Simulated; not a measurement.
# Ge2Au2Dy2, PBE: a self-consistent calculation at fixed positions

Program: an electronic-structure code (development build), plane waves with its own PAW datasets. The cell matches entry 1510120 of the Crystallography Open Database, at 1.033 times its volume per atom.

## Input

Lengths are in Å, energies in eV and positions fractional. Keys for the starting density, mixing and convergence are left out.

```yaml
crystal:
  lattice:
    - [4.45932059, 0.0, 0.0]
    - [-2.2296603, 3.86188688, 0.0]
    - [0.0, 0.0, 7.36682592]
  atoms:
    - { symbol: Ge, position: [0.3333, 0.6667, 0.48] }
    - { symbol: Ge, position: [0.6666, 0.3333, 0.98] }
    - { symbol: Au, position: [0.3333, 0.6667, 0.046] }
    - { symbol: Au, position: [0.6666, 0.3333, 0.546] }
    - { symbol: Dy, position: [0.0, 0.0, 0.0] }
    - { symbol: Dy, position: [0.0, 0.0, 0.5] }
kpoints:
  mp_grid: { grid: [5, 5, 3], shift: [0.0, 0.0, 0.0] }
magnetization:
  spin_polarized: true
scf:
  occupations: { method: cold, width: 0.0119 }
hamiltonian:
  pseudopotentials: { kind: paw }
  xc: pbe
basis:
  ecutwfc: 420
```

## Result

- Free energy: -56095.9574 eV per cell, -9349.3262 eV per atom (its zero depends on the PAW datasets)
- Energy extrapolated to zero smearing: -56095.9573 eV per cell
- Valence electrons: 106
- k-points at the start of the run: 24
- Spin: collinear
- Total spin moment of the cell: about 9.5 μB

Electrons near each atom are the smooth valence density's integral over a sphere (radii in Å: Ge 1.40, Au 1.40, Dy 1.40). The spheres may overlap, only waves up to 11 Å⁻¹ are summed, and the values aren't ionic charges. The spin moments are the program's own, from other spheres that don't overlap.

| Atom | Electrons | Spin moment, μB |
|---|---|---|
| Ge 1 | 13.31 | -0.04 |
| Ge 2 | 13.31 | -0.04 |
| Au 3 | 18.25 | 0.00 |
| Au 4 | 18.25 | 0.00 |
| Dy 5 | 18.42 | 4.62 |
| Dy 6 | 18.42 | 4.62 |

Long-wave Fourier components of the smooth valence density, as its integral over the cell times exp(-iG·r), in electrons:

| h k l | d, Å | Re | Im |
|---|---|---|---|
| 0 1 0 | 3.862 | 4.25 | 0.00 |
| 1 -1 0 | 3.862 | 4.24 | -0.01 |
| 1 0 0 | 3.862 | 4.24 | -0.01 |
| 0 0 2 | 3.683 | 72.6 | -9.54 |
| 0 1 1 | 3.420 | 8.63 | 3.73 |
| 0 1 -1 | 3.420 | -8.63 | 3.73 |
| 1 -1 1 | 3.420 | 8.62 | 3.73 |
| 1 -1 -1 | 3.420 | -8.63 | 3.72 |
| 1 0 1 | 3.420 | -8.62 | -3.73 |
| 1 0 -1 | 3.420 | 8.63 | -3.72 |
| 0 1 2 | 2.665 | 5.82 | 3.39 |
| 0 1 -2 | 2.665 | 5.82 | -3.39 |
| 1 0 2 | 2.665 | 5.81 | 3.39 |
| 1 0 -2 | 2.665 | 5.81 | -3.40 |

This state isn't known to be the ground state. An open f shell has many self-consistent states, and a run often ends in a higher one.
